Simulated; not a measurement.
# Ag4Yb2, PBE: a self-consistent calculation at fixed positions

Program: an electronic-structure code (development build), plane waves with its own PAW datasets. The cell is strained, with displaced atoms. It was generated, and needn't be a real material.

## Input

Lengths are in Å, energies in eV and positions fractional. Keys for the starting density, mixing and convergence are left out.

```yaml
crystal:
  lattice:
    - [-2.311645, 3.643655, 4.044835]
    - [4.69138, -0.006589, 0.044694]
    - [2.301484, 3.594987, -4.007767]
  atoms:
    - { symbol: Ag, position: [0.229043, 0.252978, 0.867085] }
    - { symbol: Ag, position: [0.61678, 0.200187, 0.24486] }
    - { symbol: Ag, position: [0.785107, 0.822775, 0.080602] }
    - { symbol: Ag, position: [0.377003, 0.821802, 0.730397] }
    - { symbol: Yb, position: [0.907115, 0.665381, 0.664965] }
    - { symbol: Yb, position: [0.080566, 0.315002, 0.321045] }
kpoints:
  mp_grid: { grid: [4, 5, 4], shift: [0.0, 0.0, 0.5] }
magnetization:
  spin_polarized: false
scf:
  occupations: { method: fermi_dirac }
  lower_state_search: "off"
hamiltonian:
  pseudopotentials: { kind: paw }
  xc: pbe
basis:
  ecutwfc: 420
```

## Result

- Free energy: -57950.8125 eV per cell, -9658.4688 eV per atom (its zero depends on the PAW datasets)
- Energy extrapolated to zero smearing: -57950.7038 eV per cell
- Valence electrons: 124
- k-points at the start of the run: 40
- Spin: not polarised

Electrons near each atom are the smooth valence density's integral over a sphere (radii in Å: Ag 1.40, Yb 1.40). The spheres may overlap, only waves up to 11 Å⁻¹ are summed, and the values aren't ionic charges.

| Atom | Electrons |
|---|---|
| Ag 1 | 18.29 |
| Ag 2 | 18.17 |
| Ag 3 | 18.18 |
| Ag 4 | 18.29 |
| Yb 5 | 22.14 |
| Yb 6 | 22.16 |

Long-wave Fourier components of the smooth valence density, as its integral over the cell times exp(-iG·r), in electrons:

| h k l | d, Å | Re | Im |
|---|---|---|---|
| 1 0 0 | 5.424 | 17.3 | 0.65 |
| 0 0 1 | 5.369 | 4.49 | 3.26 |
| 0 1 0 | 4.093 | 0.42 | -3.38 |
| 1 0 -1 | 4.048 | -31.5 | 4.08 |
| 1 -1 -1 | 4.025 | 1.88 | 3.13 |
| 1 -1 0 | 3.942 | 5.09 | 3.26 |
| 0 1 1 | 3.931 | -26.4 | -4.22 |
| 1 0 1 | 3.619 | 10.5 | 1.98 |
| 1 1 0 | 2.851 | -39.4 | 3.07 |
| 0 1 -1 | 2.839 | 43.8 | 1.50 |
| 2 -1 -1 | 2.809 | -37.0 | 1.27 |
| 1 -1 -2 | 2.790 | 49.5 | -4.70 |
| 1 1 1 | 2.715 | 8.02 | 1.62 |
| 2 0 0 | 2.712 | -6.06 | 3.09 |

This state isn't known to be the ground state.
